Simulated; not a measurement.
# Y2Ge2Al2, a composed functional: a self-consistent calculation at fixed positions

Program: an electronic-structure code (development build), plane waves with its own PAW datasets. The cell is strained, with displaced atoms. It was generated, and needn't be a real material.

## Input

Lengths are in Å, energies in eV and positions fractional. Keys for the starting density, mixing and convergence are left out.

```yaml
crystal:
  lattice:
    - [4.089905, -0.066362, -0.0827]
    - [2.130477, -5.369272, -0.014423]
    - [0.117701, 0.029737, -5.846136]
  atoms:
    - { symbol: "Y", position: [0.272712, 0.397235, 0.779279] }
    - { symbol: "Y", position: [0.691177, 0.618883, 0.247962] }
    - { symbol: Ge, position: [0.574441, 0.81094, 0.747601] }
    - { symbol: Ge, position: [0.367139, 0.192912, 0.261256] }
    - { symbol: Al, position: [0.987357, 0.013855, 0.009447] }
    - { symbol: Al, position: [0.038047, 0.972037, 0.499613] }
kpoints:
  mp_grid: { grid: [5, 4, 3], shift: [0.0, 0.5, 0.5] }
magnetization:
  spin_polarized: false
scf:
  occupations: { method: gaussian, width: 0.2968 }
  lower_state_search: "off"
hamiltonian:
  pseudopotentials: { kind: paw }
  xc: { exchange: { b88: 0.85, pbe: 0.15 }, correlation: lda }
basis:
  ecutwfc: 420
```

## Result

- Free energy: -17595.2226 eV per cell, -2932.5371 eV per atom (its zero depends on the PAW datasets)
- Energy extrapolated to zero smearing: -17595.1869 eV per cell
- Valence electrons: 56
- k-points at the start of the run: 30
- Spin: not polarised

Electrons near each atom are the smooth valence density's integral over a sphere (radii in Å: Y 1.40, Ge 1.40, Al 1.40). The spheres may overlap, only waves up to 11 Å⁻¹ are summed, and the values aren't ionic charges.

| Atom | Electrons |
|---|---|
| Y 1 | 8.90 |
| Y 2 | 8.93 |
| Ge 3 | 13.17 |
| Ge 4 | 13.16 |
| Al 5 | 2.11 |
| Al 6 | 2.14 |

Long-wave Fourier components of the smooth valence density, as its integral over the cell times exp(-iG·r), in electrons:

| h k l | d, Å | Re | Im |
|---|---|---|---|
| 0 0 1 | 5.842 | 0.64 | -0.26 |
| 0 1 0 | 5.334 | -0.29 | 0.71 |
| 0 1 -1 | 3.961 | 10.6 | -0.28 |
| 0 1 1 | 3.917 | -13.4 | -0.61 |
| 1 1 0 | 3.858 | -22.1 | -3.68 |
| 1 0 0 | 3.775 | -18.3 | -3.75 |
| 1 1 1 | 3.271 | 0.50 | 1.88 |
| 1 0 1 | 3.232 | -0.86 | -1.32 |
| 1 1 -1 | 3.170 | -0.16 | -0.45 |
| 1 0 -1 | 3.112 | 2.01 | 0.82 |
| 0 0 2 | 2.921 | -28.0 | 2.74 |
| 1 2 0 | 2.727 | 12.3 | 0.64 |
| 0 2 0 | 2.667 | -11.4 | 0.22 |
| 1 -1 0 | 2.640 | 12.5 | 2.10 |

This state isn't known to be the ground state.
